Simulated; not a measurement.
# Cs3C6S6, r2SCAN: a self-consistent calculation at fixed positions

Program: an electronic-structure code (development build), plane waves with its own PAW datasets. The cell is a known structure type with other elements put in, at an estimated volume. It was generated, and needn't be a real material.

## Input

Lengths are in Å, energies in eV and positions fractional. Keys for the starting density, mixing and convergence are left out.

```yaml
crystal:
  lattice:
    - [9.468918, 0.0, 0.0]
    - [-4.734454, 8.200322, 0.0]
    - [0.0, 0.0, 4.18028]
  atoms:
    - { symbol: Cs, position: [0.5, 0.5, 0.5] }
    - { symbol: Cs, position: [0.0, 0.5, 0.5] }
    - { symbol: Cs, position: [0.5, 0.0, 0.5] }
    - { symbol: C, position: [0.9108, 0.8216, 0.0] }
    - { symbol: C, position: [0.0892, 0.9108, 0.0] }
    - { symbol: C, position: [0.1784, 0.0892, 0.0] }
    - { symbol: C, position: [0.0892, 0.1784, 0.0] }
    - { symbol: C, position: [0.9108, 0.0892, 0.0] }
    - { symbol: C, position: [0.8216, 0.9108, 0.0] }
    - { symbol: S, position: [0.79572, 0.59144, 0.0] }
    - { symbol: S, position: [0.20428, 0.79572, 0.0] }
    - { symbol: S, position: [0.40856, 0.20428, 0.0] }
    - { symbol: S, position: [0.20428, 0.40856, 0.0] }
    - { symbol: S, position: [0.79572, 0.20428, 0.0] }
    - { symbol: S, position: [0.59144, 0.79572, 0.0] }
kpoints:
  mp_grid: { grid: [3, 3, 4], shift: [0.0, 0.0, 0.0] }
magnetization:
  spin_polarized: false
scf:
  occupations: { method: fermi_dirac, width: 0.0157 }
  lower_state_search: "off"
hamiltonian:
  pseudopotentials: { kind: paw }
  xc: r2scan
basis:
  ecutwfc: 500
```

## Result

- Free energy: -24002.4993 eV per cell, -1600.1666 eV per atom (its zero depends on the PAW datasets)
- Energy extrapolated to zero smearing: -24002.4932 eV per cell
- Valence electrons: 87
- k-points at the start of the run: 9
- Spin: not polarised

Electrons near each atom are the smooth valence density's integral over a sphere (radii in Å: Cs 1.40, C 1.06, S 1.32). The spheres may overlap, only waves up to 11 Å⁻¹ are summed, and the values aren't ionic charges.

| Atom | Electrons |
|---|---|
| Cs 1 | 6.76 |
| Cs 2 | 6.76 |
| Cs 3 | 6.76 |
| C 4 | 4.25 |
| C 5 | 4.25 |
| C 6 | 4.25 |
| C 7 | 4.25 |
| C 8 | 4.25 |
| C 9 | 4.25 |
| S 10 | 5.33 |
| S 11 | 5.33 |
| S 12 | 5.33 |
| S 13 | 5.33 |
| S 14 | 5.33 |
| S 15 | 5.33 |

Long-wave Fourier components of the smooth valence density, as its integral over the cell times exp(-iG·r), in electrons:

| h k l | d, Å | Re | Im |
|---|---|---|---|
| 0 1 0 | 8.200 | 5.11 | 0.00 |
| 1 0 0 | 8.200 | 5.11 | 0.00 |
| 1 -1 0 | 8.200 | 5.11 | 0.00 |
| 1 1 0 | 4.734 | -5.49 | 0.00 |
| 1 -2 0 | 4.734 | -5.49 | 0.00 |
| 2 -1 0 | 4.734 | -5.49 | 0.00 |
| 0 0 1 | 4.180 | 26.3 | 0.00 |
| 0 2 0 | 4.100 | 6.40 | 0.00 |
| 2 0 0 | 4.100 | 6.40 | 0.00 |
| 2 -2 0 | 4.100 | 6.40 | 0.00 |
| 0 1 1 | 3.724 | 13.9 | 0.00 |
| 0 1 -1 | 3.724 | 13.9 | 0.00 |
| 1 0 1 | 3.724 | 13.9 | 0.00 |
| 1 0 -1 | 3.724 | 13.9 | 0.00 |

This state isn't known to be the ground state.
